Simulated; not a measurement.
# P2Na6, Hartree-Fock: a self-consistent calculation at fixed positions

Program: an electronic-structure code (development build), plane waves with its own PAW datasets. The cell is a known structure type with other elements put in, at an estimated volume. It was generated, and needn't be a real material.

## Input

Lengths are in Å, energies in eV and positions fractional. Keys for the starting density, mixing and convergence are left out.

```yaml
crystal:
  lattice:
    - [2.443803, 4.23279, 0.0]
    - [-2.443803, 4.23279, 0.0]
    - [0.0, 0.0, 8.631248]
  atoms:
    - { symbol: P, position: [0.3333, 0.3334, 0.25] }
    - { symbol: P, position: [0.6666, 0.6667, 0.75] }
    - { symbol: Na, position: [0.3333, 0.3334, 0.5833] }
    - { symbol: Na, position: [0.6666, 0.6667, 0.0833] }
    - { symbol: Na, position: [0.3333, 0.3334, 0.9167] }
    - { symbol: Na, position: [0.6667, 0.6667, 0.4167] }
    - { symbol: Na, position: [0.0, 0.0, 0.25] }
    - { symbol: Na, position: [0.0, 0.0, 0.75] }
kpoints:
  mp_grid: { grid: [3, 3, 1], shift: [0, 0, 0] }
magnetization:
  spin_polarized: false
scf:
  occupations: { method: fermi_dirac }
hamiltonian:
  pseudopotentials: { kind: paw }
  xc: hf
basis:
  ecutwfc: 420
```

## Result

The hybrid ran on the mesh above. Its free energy and density were then corrected to a 4×4×2 mesh, by adding the change that a PBE run showed between the two meshes.

- Free energy: -10350.5739 eV per cell, -1293.8217 eV per atom (its zero depends on the PAW datasets)
- Valence electrons: 64
- k-points at the start of the run: 5
- Spin: not polarised

Electrons near each atom are the smooth valence density's integral over a sphere (radii in Å: P 1.39, Na 1.40). The spheres may overlap, only waves up to 11 Å⁻¹ are summed, and the values aren't ionic charges.

| Atom | Electrons |
|---|---|
| P 1 | 4.42 |
| P 2 | 4.42 |
| Na 3 | 8.28 |
| Na 4 | 8.28 |
| Na 5 | 8.28 |
| Na 6 | 8.28 |
| Na 7 | 8.36 |
| Na 8 | 8.36 |

Long-wave Fourier components of the smooth valence density, as its integral over the cell times exp(-iG·r), in electrons:

| h k l | d, Å | Re | Im |
|---|---|---|---|
| 0 0 2 | 4.316 | -6.99 | 0.00 |
| 0 1 0 | 4.233 | -3.45 | 0.01 |
| 1 0 0 | 4.233 | -3.44 | 0.00 |
| 1 1 0 | 4.233 | -3.44 | 0.00 |
| 0 1 1 | 3.800 | 7.50 | 0.00 |
| 0 1 -1 | 3.800 | -7.50 | 0.00 |
| 1 0 1 | 3.800 | 7.49 | 0.00 |
| 1 0 -1 | 3.800 | -7.50 | 0.00 |
| 1 1 1 | 3.800 | -7.49 | 0.00 |
| 1 1 -1 | 3.800 | 7.50 | 0.00 |
| 0 1 2 | 3.022 | -18.4 | 0.00 |
| 0 1 -2 | 3.022 | -18.4 | 0.00 |
| 1 0 2 | 3.022 | -18.4 | 0.00 |
| 1 0 -2 | 3.022 | -18.4 | 0.00 |

This state isn't known to be the ground state.
